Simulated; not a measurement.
# Lu2B2Al, revPBE: a self-consistent calculation at fixed positions

Program: an electronic-structure code (development build), plane waves with its own PAW datasets. The cell is a known structure type with other elements put in, then strained and with its atoms displaced. It was generated, and needn't be a real material.

## Input

Lengths are in Å, energies in eV and positions fractional. Keys for the starting density, mixing and convergence are left out.

```yaml
crystal:
  lattice:
    - [0.012795, -0.048727, 3.792243]
    - [3.98831, -2.704648, 1.944057]
    - [3.948765, 2.664887, -1.917142]
  atoms:
    - { symbol: Lu, position: [0.503931, 0.657468, 0.706614] }
    - { symbol: Lu, position: [0.546019, 0.262268, 0.321401] }
    - { symbol: B, position: [0.728649, 0.720034, 0.33174] }
    - { symbol: B, position: [0.278395, 0.317992, 0.7275] }
    - { symbol: Al, position: [0.957322, 0.972642, 0.007765] }
kpoints:
  mp_grid: { grid: [6, 4, 4], shift: [0.0, 0.0, 0.5] }
magnetization:
  spin_polarized: false
scf:
  occupations: { method: fermi_dirac, width: 0.1191 }
  lower_state_search: "off"
hamiltonian:
  pseudopotentials: { kind: paw }
  xc: revpbe
basis:
  ecutwfc: 420
```

## Result

- Free energy: -30335.4141 eV per cell, -6067.0828 eV per atom (its zero depends on the PAW datasets)
- Energy extrapolated to zero smearing: -30335.3431 eV per cell
- Valence electrons: 59
- k-points at the start of the run: 48
- Spin: not polarised

Electrons near each atom are the smooth valence density's integral over a sphere (radii in Å: Lu 1.40, B 1.15, Al 1.40). The spheres may overlap, only waves up to 11 Å⁻¹ are summed, and the values aren't ionic charges.

| Atom | Electrons |
|---|---|
| Lu 1 | 23.16 |
| Lu 2 | 22.98 |
| B 3 | 2.63 |
| B 4 | 2.73 |
| Al 5 | 2.27 |

Long-wave Fourier components of the smooth valence density, as its integral over the cell times exp(-iG·r), in electrons:

| h k l | d, Å | Re | Im |
|---|---|---|---|
| 0 1 0 | 4.439 | -12.8 | -2.89 |
| 0 0 1 | 4.399 | -14.4 | 1.52 |
| 0 1 1 | 3.968 | -25.1 | -6.11 |
| 1 1 0 | 3.430 | 14.1 | 2.43 |
| 1 0 -1 | 3.412 | 6.16 | -0.79 |
| 1 1 -1 | 3.126 | -31.7 | -5.98 |
| 1 0 0 | 3.050 | -34.0 | 5.54 |
| 0 1 -1 | 2.660 | 28.3 | 10.6 |
| 1 2 0 | 2.469 | 21.3 | 6.91 |
| 1 0 -2 | 2.442 | 26.2 | 0.97 |
| 1 -1 -1 | 2.419 | 23.6 | -8.05 |
| 1 1 1 | 2.418 | 20.0 | 0.25 |
| 0 2 1 | 2.378 | 22.5 | 10.2 |
| 0 1 2 | 2.360 | 24.8 | 2.18 |

This state isn't known to be the ground state.
